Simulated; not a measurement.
# Ag2Pb4, a composed functional: a self-consistent calculation at fixed positions

Program: an electronic-structure code (development build), plane waves with its own PAW datasets. The cell is a known structure type with other elements put in, at an estimated volume, with no exact symmetry. It was generated, and needn't be a real material.

## Input

Lengths are in Å, energies in eV and positions fractional. Keys for the starting density, mixing and convergence are left out.

```yaml
crystal:
  lattice:
    - [-0.00107082, -0.00079643, 5.89193557]
    - [3.61140348, -3.61145994, 2.94579988]
    - [3.61173731, 3.61072295, -2.94711241]
  atoms:
    - { symbol: Ag, position: [0.250702, 0.986713, 0.992678] }
    - { symbol: Ag, position: [0.767548, 0.006227, 0.010259] }
    - { symbol: Pb, position: [0.656037, 0.506875, 0.806573] }
    - { symbol: Pb, position: [0.150914, 0.192843, 0.511538] }
    - { symbol: Pb, position: [0.347451, 0.498471, 0.185555] }
    - { symbol: Pb, position: [0.861263, 0.797838, 0.513218] }
kpoints:
  mp_grid: { grid: [4, 4, 4], shift: [0.0, 0.0, 0.0] }
magnetization:
  spin_polarized: false
scf:
  occupations: { method: fermi_dirac }
  lower_state_search: "off"
hamiltonian:
  pseudopotentials: { kind: paw }
  xc: { exchange: { pbe: 0.5, rpbe: 0.5 }, correlation: pbe }
basis:
  ecutwfc: 420
```

## Result

- Free energy: -62844.9591 eV per cell, -10474.1599 eV per atom (its zero depends on the PAW datasets)
- Energy extrapolated to zero smearing: -62844.9102 eV per cell
- Valence electrons: 94
- k-points at the start of the run: 36
- Spin: not polarised

Electrons near each atom are the smooth valence density's integral over a sphere (radii in Å: Ag 1.40, Pb 1.40). The spheres may overlap, only waves up to 11 Å⁻¹ are summed, and the values aren't ionic charges.

| Atom | Electrons |
|---|---|
| Ag 1 | 18.05 |
| Ag 2 | 18.05 |
| Pb 3 | 11.99 |
| Pb 4 | 11.99 |
| Pb 5 | 11.99 |
| Pb 6 | 11.99 |

Long-wave Fourier components of the smooth valence density, as its integral over the cell times exp(-iG·r), in electrons:

| h k l | d, Å | Re | Im |
|---|---|---|---|
| 0 1 0 | 5.107 | 17.8 | 1.30 |
| 0 0 1 | 5.106 | 18.9 | 1.60 |
| 1 0 -1 | 4.566 | -1.18 | -0.91 |
| 1 1 -1 | 4.566 | 1.33 | 1.36 |
| 1 1 0 | 4.565 | 3.49 | -0.34 |
| 1 0 0 | 4.565 | 2.64 | -0.45 |
| 0 1 1 | 3.612 | 15.4 | 0.60 |
| 0 1 -1 | 3.611 | 16.6 | 0.54 |
| 2 1 -1 | 2.946 | 4.51 | 1.58 |
| 1 -1 -1 | 2.833 | -22.3 | 0.12 |
| 1 0 -2 | 2.833 | 20.7 | 0.22 |
| 1 1 -2 | 2.832 | -21.2 | -0.09 |
| 1 2 -1 | 2.832 | 24.8 | 0.74 |
| 1 2 0 | 2.832 | -16.6 | -0.01 |

This state isn't known to be the ground state.
